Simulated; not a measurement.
# Ge4Ca2NaBe3, PBE with spin-orbit coupling: a self-consistent calculation at fixed positions

Program: an electronic-structure code (development build), plane waves with its own PAW datasets. The cell is a crystal's, with a point defect. It was generated, and needn't be a real material.

## Input

Lengths are in Å, energies in eV and positions fractional. Keys for the starting density, mixing and convergence are left out.

```yaml
crystal:
  lattice:
    - [4.086641, 0.024374, 0.018894]
    - [0.024374, 4.216565, -0.041106]
    - [0.046625, -0.101436, 10.229508]
  atoms:
    - { symbol: Ge, position: [0.237978, 0.252339, 0.362453] }
    - { symbol: Ge, position: [0.758091, 0.751565, 0.628629] }
    - { symbol: Ca, position: [0.252631, 0.234332, 0.748497] }
    - { symbol: Ca, position: [0.722115, 0.72878, 0.248297] }
    - { symbol: Na, position: [0.234351, 0.262146, 0.107422] }
    - { symbol: Be, position: [0.756615, 0.756438, 0.898336] }
    - { symbol: Ge, position: [0.733161, 0.238777, 0.998273] }
    - { symbol: Ge, position: [0.244173, 0.763799, 0.000922] }
    - { symbol: Be, position: [0.747832, 0.263162, 0.494515] }
    - { symbol: Be, position: [0.262292, 0.741534, 0.510669] }
kpoints:
  mp_grid: { grid: [5, 4, 2], shift: [0.5, 0.5, 0.5] }
magnetization:
  noncollinear: true
  spin_orbit: true
scf:
  occupations: { method: gaussian, width: 0.0508 }
hamiltonian:
  pseudopotentials: { kind: paw_fr }
  xc: pbe
basis:
  ecutwfc: 420
```

## Result

- Free energy: -22577.8975 eV per cell, -2257.7898 eV per atom (its zero depends on the PAW datasets)
- Energy extrapolated to zero smearing: -22577.8949 eV per cell
- Valence electrons: 91
- k-points at the start of the run: 20
- Spin: spinor wavefunctions, with every site's spin moment under 0.01 μB

Electrons near each atom are the smooth valence density's integral over a sphere (radii in Å: Ge 1.40, Ca 1.40, Na 1.40, Be 1.31). The spheres may overlap, only waves up to 11 Å⁻¹ are summed, and the values aren't ionic charges.

| Atom | Electrons |
|---|---|
| Ge 1 | 13.01 |
| Ge 2 | 13.02 |
| Ca 3 | 8.44 |
| Ca 4 | 8.47 |
| Na 5 | 9.12 |
| Be 6 | 1.96 |
| Ge 7 | 13.14 |
| Ge 8 | 13.15 |
| Be 9 | 1.69 |
| Be 10 | 1.70 |

Long-wave Fourier components of the smooth valence density, as its integral over the cell times exp(-iG·r), in electrons:

| h k l | d, Å | Re | Im |
|---|---|---|---|
| 0 0 1 | 10.228 | 13.5 | -4.73 |
| 0 0 2 | 5.114 | 10.8 | -6.84 |
| 0 1 0 | 4.216 | 0.81 | -6.49 |
| 1 0 0 | 4.086 | -0.01 | -6.57 |
| 0 1 -1 | 3.925 | 9.53 | -7.44 |
| 0 1 1 | 3.871 | -6.58 | -3.12 |
| 1 0 1 | 3.807 | -9.20 | -4.90 |
| 1 0 -1 | 3.783 | 7.18 | -5.69 |
| 0 0 3 | 3.409 | 32.7 | -3.93 |
| 0 1 -2 | 3.285 | -11.8 | -0.43 |
| 0 1 2 | 3.222 | 14.9 | 0.14 |
| 1 0 2 | 3.207 | 12.7 | -0.50 |
| 1 0 -2 | 3.178 | -11.8 | 0.24 |
| 1 1 0 | 2.952 | -16.9 | -1.06 |

This state isn't known to be the ground state.
